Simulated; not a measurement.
# Gd2SeS3, r2SCAN: a self-consistent calculation at fixed positions

Program: an electronic-structure code (development build), plane waves with its own PAW datasets. The cell is a crystal's, with a point defect. It was generated, and needn't be a real material.

## Input

Lengths are in Å, energies in eV and positions fractional. Keys for the starting density, mixing and convergence are left out.

```yaml
crystal:
  lattice:
    - [-0.208921, 4.08607, 3.854537]
    - [3.958895, -0.068145, 3.713762]
    - [4.102993, 4.089392, -0.212243]
  atoms:
    - { symbol: Gd, position: [0.997021, 0.01022, 0.985513] }
    - { symbol: Gd, position: [0.24519, 0.2502, 0.242571] }
    - { symbol: Se, position: [0.613749, 0.628754, 0.630398] }
    - { symbol: S, position: [0.129185, 0.63393, 0.615463] }
    - { symbol: S, position: [0.633291, 0.652668, 0.125951] }
    - { symbol: S, position: [0.627623, 0.129875, 0.621364] }
kpoints:
  mp_grid: { grid: [4, 4, 4], shift: [0.0, 0.5, 0.0] }
magnetization:
  spin_polarized: false
scf:
  occupations: { method: fermi_dirac }
  lower_state_search: standard
hamiltonian:
  pseudopotentials: { kind: paw }
  xc: r2scan
total_charge: -1
basis:
  ecutwfc: 500
```

## Result

- Free energy: -26863.6827 eV per cell, -4477.2805 eV per atom (its zero depends on the PAW datasets)
- Energy extrapolated to zero smearing: -26863.6015 eV per cell
- Valence electrons: 71
- k-points at the start of the run: 32
- Spin: not polarised

Electrons near each atom are the smooth valence density's integral over a sphere (radii in Å: Gd 1.40, Se 1.40, S 1.32). The spheres may overlap, only waves up to 11 Å⁻¹ are summed, and the values aren't ionic charges.

| Atom | Electrons |
|---|---|
| Gd 1 | 15.90 |
| Gd 2 | 15.89 |
| Se 3 | 15.05 |
| S 4 | 5.31 |
| S 5 | 5.29 |
| S 6 | 5.29 |

Long-wave Fourier components of the smooth valence density, as its integral over the cell times exp(-iG·r), in electrons:

| h k l | d, Å | Re | Im |
|---|---|---|---|
| 0 0 1 | 4.811 | 1.98 | 0.04 |
| 1 0 0 | 4.801 | 1.24 | -1.62 |
| 0 1 0 | 4.578 | 2.09 | -1.33 |
| 1 1 1 | 4.477 | 12.1 | 15.6 |
| 0 1 1 | 4.123 | 0.04 | -9.21 |
| 1 0 1 | 4.121 | 0.54 | -8.39 |
| 1 1 0 | 3.879 | 0.20 | -9.61 |
| 1 0 -1 | 2.958 | 28.9 | 0.45 |
| 1 -1 0 | 2.939 | 28.9 | 2.39 |
| 1 1 2 | 2.890 | 12.2 | 3.66 |
| 0 1 -1 | 2.851 | 28.1 | -1.64 |
| 2 1 1 | 2.798 | 11.5 | 0.20 |
| 1 2 1 | 2.708 | 10.9 | -0.23 |
| 1 -1 -1 | 2.544 | 7.26 | 5.50 |

This state isn't known to be the ground state.
